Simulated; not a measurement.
# P2Pd2Sr, r2SCAN: a self-consistent calculation at fixed positions

Program: an electronic-structure code (development build), plane waves with its own PAW datasets. The cell is strained, with displaced atoms. It was generated, and needn't be a real material.

## Input

Lengths are in Å, energies in eV and positions fractional. Keys for the starting density, mixing and convergence are left out.

```yaml
crystal:
  lattice:
    - [0.031564, 4.126416, 0.026704]
    - [4.17991, 0.031564, 0.06152]
    - [2.035245, 2.048392, -4.695901]
  atoms:
    - { symbol: P, position: [0.359103, 0.38068, 0.245564] }
    - { symbol: P, position: [0.633621, 0.632109, 0.745329] }
    - { symbol: Pd, position: [0.764075, 0.233061, 0.499515] }
    - { symbol: Pd, position: [0.265729, 0.743313, 0.486804] }
    - { symbol: Sr, position: [0.012127, 0.995117, 0.006118] }
kpoints:
  mp_grid: { grid: [5, 5, 4], shift: [0.0, 0.0, 0.5] }
magnetization:
  spin_polarized: false
scf:
  occupations: { method: fermi_dirac }
  lower_state_search: "off"
hamiltonian:
  pseudopotentials: { kind: paw }
  xc: r2scan
basis:
  ecutwfc: 500
```

## Result

- Free energy: -19048.9153 eV per cell, -3809.7831 eV per atom (its zero depends on the PAW datasets)
- Energy extrapolated to zero smearing: -19048.8834 eV per cell
- Valence electrons: 56
- k-points at the start of the run: 50
- Spin: not polarised

Electrons near each atom are the smooth valence density's integral over a sphere (radii in Å: P 1.39, Pd 1.40, Sr 1.40). The spheres may overlap, only waves up to 11 Å⁻¹ are summed, and the values aren't ionic charges.

| Atom | Electrons |
|---|---|
| P 1 | 5.04 |
| P 2 | 4.98 |
| Pd 3 | 17.74 |
| Pd 4 | 17.73 |
| Sr 5 | 8.19 |

Long-wave Fourier components of the smooth valence density, as the integral over the cell of the density times exp(-iG·r), in electrons:

| h k l | d, Å | Re | Im |
|---|---|---|---|
| 0 0 1 | 4.738 | -22.9 | -1.56 |
| 0 1 0 | 3.865 | 3.09 | 0.41 |
| 1 0 0 | 3.800 | 2.33 | -0.52 |
| 0 1 1 | 3.782 | 2.38 | 0.02 |
| 1 0 1 | 3.765 | 0.92 | -0.83 |
| 1 1 1 | 2.958 | -15.2 | -0.89 |
| 1 -1 0 | 2.914 | -14.8 | 3.59 |
| 0 1 -1 | 2.556 | 3.88 | 0.10 |
| 1 1 0 | 2.543 | 23.6 | -0.55 |
| 1 0 -1 | 2.523 | 6.20 | -0.28 |
| 1 -1 1 | 2.495 | 23.2 | -2.98 |
| 1 0 2 | 2.493 | 6.35 | -0.44 |
| 0 1 2 | 2.485 | 4.06 | -0.28 |
| 1 1 2 | 2.476 | 23.2 | 0.89 |

This state isn't known to be the ground state.
